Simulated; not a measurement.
# GeLiAl, r2SCAN: a self-consistent calculation at fixed positions

Program: an electronic-structure code (development build), plane waves with its own PAW datasets. The cell is strained, with displaced atoms. It was generated, and needn't be a real material.

## Input

Lengths are in Å, energies in eV and positions fractional. Keys for the starting density, mixing and convergence are left out.

```yaml
crystal:
  lattice:
    - [0.005511, 2.950382, 2.995581]
    - [2.972915, -0.015634, 3.016726]
    - [2.951658, 2.950271, 0.005622]
  atoms:
    - { symbol: Ge, position: [0.447989, 0.522987, 0.377638] }
    - { symbol: Li, position: [0.69739, 0.686421, 0.759699] }
    - { symbol: Al, position: [0.377169, 0.213899, 0.178046] }
kpoints:
  mp_grid: { grid: [5, 5, 5], shift: [0.5, 0.5, 0.5] }
magnetization:
  spin_polarized: false
scf:
  occupations: { method: fermi_dirac }
  lower_state_search: "off"
hamiltonian:
  pseudopotentials: { kind: paw }
  xc: r2scan
basis:
  ecutwfc: 500
```

## Result

- Free energy: -5047.1772 eV per cell, -1682.3924 eV per atom (its zero depends on the PAW datasets)
- Energy extrapolated to zero smearing: -5047.1708 eV per cell
- Valence electrons: 20
- k-points at the start of the run: 63
- Spin: not polarised

Electrons near each atom are the smooth valence density's integral over a sphere (radii in Å: Ge 1.40, Li 1.40, Al 1.40). The spheres may overlap, only waves up to 11 Å⁻¹ are summed, and the values aren't ionic charges.

| Atom | Electrons |
|---|---|
| Ge 1 | 13.45 |
| Li 2 | 3.20 |
| Al 3 | 2.34 |

Long-wave Fourier components of the smooth valence density, as the integral over the cell of the density times exp(-iG·r), in electrons:

| h k l | d, Å | Re | Im |
|---|---|---|---|
| 0 1 0 | 3.456 | -11.1 | 2.58 |
| 1 1 1 | 3.432 | -4.73 | -9.42 |
| 1 0 0 | 3.423 | -11.1 | -1.99 |
| 0 0 1 | 3.423 | -7.04 | -6.01 |
| 1 1 0 | 3.003 | 7.87 | 0.80 |
| 0 1 1 | 2.959 | 5.76 | 4.82 |
| 1 0 1 | 2.958 | 2.21 | 8.30 |
| 1 2 1 | 2.117 | 5.67 | 6.73 |
| 0 1 -1 | 2.113 | 5.85 | -5.29 |
| 2 1 1 | 2.102 | 2.93 | 8.53 |
| 1 0 -1 | 2.099 | 8.13 | -2.63 |
| 1 -1 0 | 2.098 | 8.24 | 3.34 |
| 1 1 2 | 2.087 | -0.05 | 8.11 |
| 1 2 0 | 1.814 | -5.34 | -1.13 |

This state isn't known to be the ground state.
